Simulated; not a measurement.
# Li4C4N4, PBE: a self-consistent calculation at fixed positions

Program: an electronic-structure code (development build), plane waves with its own PAW datasets. The cell is a slab in vacuum. It was generated, and needn't be a real material.

## Input

Lengths are in Å, energies in eV and positions fractional. Keys for the starting density, mixing and convergence are left out.

```yaml
crystal:
  lattice:
    - [8.9464, 0.0, 0.0]
    - [-0.221055, 3.897969, 0.0]
    - [0.0, 0.0, 16.1975]
  atoms:
    - { symbol: Li, position: [0.364524, 0.288735, 0.31226] }
    - { symbol: Li, position: [0.631392, 0.759015, 0.341636] }
    - { symbol: Li, position: [0.129331, 0.769134, 0.116893] }
    - { symbol: Li, position: [0.890292, 0.295912, 0.138991] }
    - { symbol: C, position: [0.203409, 0.272678, 0.231441] }
    - { symbol: C, position: [0.80602, 0.730769, 0.01767] }
    - { symbol: C, position: [0.317496, 0.736604, 0.030428] }
    - { symbol: C, position: [0.684402, 0.291087, 0.216519] }
    - { symbol: "N", position: [0.079162, 0.288991, 0.185018] }
    - { symbol: "N", position: [0.90904, 0.789612, 0.062185] }
    - { symbol: "N", position: [0.403176, 0.819756, 0.376516] }
    - { symbol: "N", position: [0.594596, 0.320565, 0.267725] }
kpoints:
  mp_grid: { grid: [2, 5, 1], shift: [0.5, 0.5, 0.0] }
magnetization:
  spin_polarized: false
scf:
  occupations: { method: fermi_dirac }
  lower_state_search: "off"
hamiltonian:
  pseudopotentials: { kind: paw }
  xc: pbe
basis:
  ecutwfc: 420
```

## Result

- Free energy: -3345.4557 eV per cell, -278.7880 eV per atom (its zero depends on the PAW datasets)
- Energy extrapolated to zero smearing: -3345.1591 eV per cell
- Valence electrons: 48
- k-points at the start of the run: 5
- Spin: not polarised

Electrons near each atom are the smooth valence density's integral over a sphere (radii in Å: Li 1.40, C 1.06, N 1.02). The spheres may overlap, only waves up to 11 Å⁻¹ are summed, and the values aren't ionic charges.

| Atom | Electrons |
|---|---|
| Li 1 | 3.06 |
| Li 2 | 2.60 |
| Li 3 | 2.78 |
| Li 4 | 3.11 |
| C 5 | 3.89 |
| C 6 | 4.36 |
| C 7 | 2.90 |
| C 8 | 4.50 |
| N 9 | 4.99 |
| N 10 | 5.31 |
| N 11 | 4.28 |
| N 12 | 5.35 |

Long-wave Fourier components of the smooth valence density, as the integral over the cell of the density times exp(-iG·r), in electrons:

| h k l | d, Å | Re | Im |
|---|---|---|---|
| 0 0 1 | 16.198 | 12.9 | -32.9 |
| 1 0 0 | 8.932 | -0.09 | -0.04 |
| 0 0 2 | 8.099 | -7.53 | -6.49 |
| 1 0 1 | 7.822 | 11.4 | 5.57 |
| 1 0 -1 | 7.822 | 13.6 | 1.19 |
| 1 0 2 | 6.000 | 7.39 | -14.4 |
| 1 0 -2 | 6.000 | 3.46 | 17.5 |
| 0 0 3 | 5.399 | 5.92 | -1.05 |
| 1 0 3 | 4.621 | -11.8 | -3.78 |
| 1 0 -3 | 4.621 | -9.56 | 6.61 |
| 2 0 0 | 4.466 | -1.84 | 0.60 |
| 2 0 1 | 4.305 | -8.92 | 3.06 |
| 2 0 -1 | 4.305 | 2.29 | 3.31 |
| 0 0 4 | 4.049 | 3.13 | -4.72 |

This state isn't known to be the ground state.
